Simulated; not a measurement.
# Tl4Se4, PBE with spin-orbit coupling: a self-consistent calculation at fixed positions

Program: an electronic-structure code (development build), plane waves with its own PAW datasets. The cell is a known structure type with other elements put in, then strained and with its atoms displaced. It was generated, and needn't be a real material.

## Input

Lengths are in Å, energies in eV and positions fractional. Keys for the starting density, mixing and convergence are left out.

```yaml
crystal:
  lattice:
    - [-4.134445, 4.133847, 3.611551]
    - [4.131454, -4.12954, 3.603195]
    - [4.137686, 4.132781, -3.60662]
  atoms:
    - { symbol: Tl, position: [0.748295, 0.249266, 0.490041] }
    - { symbol: Tl, position: [0.2464, 0.747594, 0.504056] }
    - { symbol: Tl, position: [0.256298, 0.24472, 0.994807] }
    - { symbol: Tl, position: [0.748306, 0.746793, 0.999631] }
    - { symbol: Se, position: [0.697911, 0.191303, 0.86809] }
    - { symbol: Se, position: [0.176982, 0.315695, 0.485463] }
    - { symbol: Se, position: [0.318796, 0.816233, 0.136067] }
    - { symbol: Se, position: [0.824463, 0.677478, 0.49326] }
kpoints:
  mp_grid: { grid: [4, 4, 3], shift: [0.0, 0.0, 0.0] }
magnetization:
  noncollinear: true
  spin_orbit: true
scf:
  occupations: { method: cold, width: 0.1362 }
hamiltonian:
  pseudopotentials: { kind: paw_fr }
  xc: pbe
total_charge: -1
basis:
  ecutwfc: 420
```

## Result

- Free energy: -67791.1295 eV per cell, -8473.8912 eV per atom (its zero depends on the PAW datasets)
- Energy extrapolated to zero smearing: -67791.1261 eV per cell
- Valence electrons: 117
- k-points at the start of the run: 26
- Spin: spinor wavefunctions, with every site's spin moment under 0.01 μB

Electrons near each atom are the smooth valence density's integral over a sphere (radii in Å: Tl 1.40, Se 1.40). The spheres may overlap, only waves up to 11 Å⁻¹ are summed, and the values aren't ionic charges.

| Atom | Electrons |
|---|---|
| Tl 1 | 11.31 |
| Tl 2 | 11.31 |
| Tl 3 | 11.15 |
| Tl 4 | 11.15 |
| Se 5 | 14.88 |
| Se 6 | 14.92 |
| Se 7 | 14.90 |
| Se 8 | 14.94 |

Long-wave Fourier components of the smooth valence density, as its integral over the cell times exp(-iG·r), in electrons:

| h k l | d, Å | Re | Im |
|---|---|---|---|
| 0 0 1 | 5.849 | -9.45 | -2.17 |
| 1 -1 0 | 5.844 | -10.8 | -0.65 |
| 1 0 0 | 5.439 | 1.75 | 0.50 |
| 1 0 -1 | 5.439 | -1.25 | 0.40 |
| 0 1 0 | 5.434 | -1.04 | -0.52 |
| 0 1 -1 | 5.433 | 1.05 | -0.45 |
| 1 -1 -1 | 4.135 | 2.64 | 0.52 |
| 1 -1 1 | 4.133 | 3.13 | 0.12 |
| 1 1 -1 | 3.607 | 15.8 | -2.78 |
| 1 0 1 | 3.292 | -32.0 | 0.77 |
| 1 0 -2 | 3.292 | 32.0 | -1.86 |
| 2 -1 -1 | 3.292 | -33.2 | 2.99 |
| 2 -1 0 | 3.291 | 29.9 | -1.31 |
| 0 1 1 | 3.291 | 30.7 | 0.01 |

This state isn't known to be the ground state.
